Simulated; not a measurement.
# Si2S2Hf2, PBE: a self-consistent calculation at fixed positions

Program: an electronic-structure code (development build), plane waves with its own PAW datasets. The cell is strained, with displaced atoms. It was generated, and needn't be a real material.

## Input

Lengths are in Å, energies in eV and positions fractional. Keys for the starting density, mixing and convergence are left out.

```yaml
crystal:
  lattice:
    - [3.449119, -0.020067, -0.014765]
    - [-0.020067, 3.531606, 0.004214]
    - [-0.033557, 0.009576, 8.000252]
  atoms:
    - { symbol: Si, position: [0.994573, 0.965943, 0.994078] }
    - { symbol: Si, position: [0.506989, 0.559287, 0.000865] }
    - { symbol: S, position: [0.004138, 0.419282, 0.596017] }
    - { symbol: S, position: [0.48151, 0.008135, 0.403177] }
    - { symbol: Hf, position: [0.889556, 0.49971, 0.297073] }
    - { symbol: Hf, position: [0.454054, 0.032154, 0.711563] }
kpoints:
  mp_grid: { grid: [5, 5, 3], shift: [0.5, 0.0, 0.0] }
magnetization:
  spin_polarized: false
scf:
  occupations: { method: fermi_dirac }
  lower_state_search: "off"
hamiltonian:
  pseudopotentials: { kind: paw }
  xc: pbe
basis:
  ecutwfc: 420
```

## Result

- Free energy: -34522.4052 eV per cell, -5753.7342 eV per atom (its zero depends on the PAW datasets)
- Energy extrapolated to zero smearing: -34522.3864 eV per cell
- Valence electrons: 72
- k-points at the start of the run: 38
- Spin: not polarised

Electrons near each atom are the smooth valence density's integral over a sphere (radii in Å: Si 1.40, S 1.32, Hf 1.40). The spheres may overlap, only waves up to 11 Å⁻¹ are summed, and the values aren't ionic charges.

| Atom | Electrons |
|---|---|
| Si 1 | 3.71 |
| Si 2 | 3.72 |
| S 3 | 5.80 |
| S 4 | 5.75 |
| Hf 5 | 24.22 |
| Hf 6 | 24.28 |

Long-wave Fourier components of the smooth valence density, as the integral over the cell of the density times exp(-iG·r), in electrons:

| h k l | d, Å | Re | Im |
|---|---|---|---|
| 0 0 1 | 8.000 | -14.9 | 0.44 |
| 0 0 2 | 4.000 | -28.2 | 2.03 |
| 0 1 0 | 3.531 | 0.11 | -4.74 |
| 1 0 0 | 3.449 | -3.61 | 6.41 |
| 0 1 1 | 3.233 | 5.10 | 34.7 |
| 0 1 -1 | 3.228 | -3.47 | -28.6 |
| 1 0 -1 | 3.177 | -15.9 | 25.0 |
| 1 0 1 | 3.157 | 15.9 | -28.3 |
| 0 0 3 | 2.667 | 25.4 | -1.79 |
| 0 1 2 | 2.650 | -2.88 | -9.43 |
| 0 1 -2 | 2.644 | 1.91 | 15.3 |
| 1 0 -2 | 2.623 | 11.0 | -14.5 |
| 1 0 2 | 2.601 | -4.19 | 5.61 |
| 1 -1 0 | 2.482 | -27.2 | -16.0 |

This state isn't known to be the ground state.
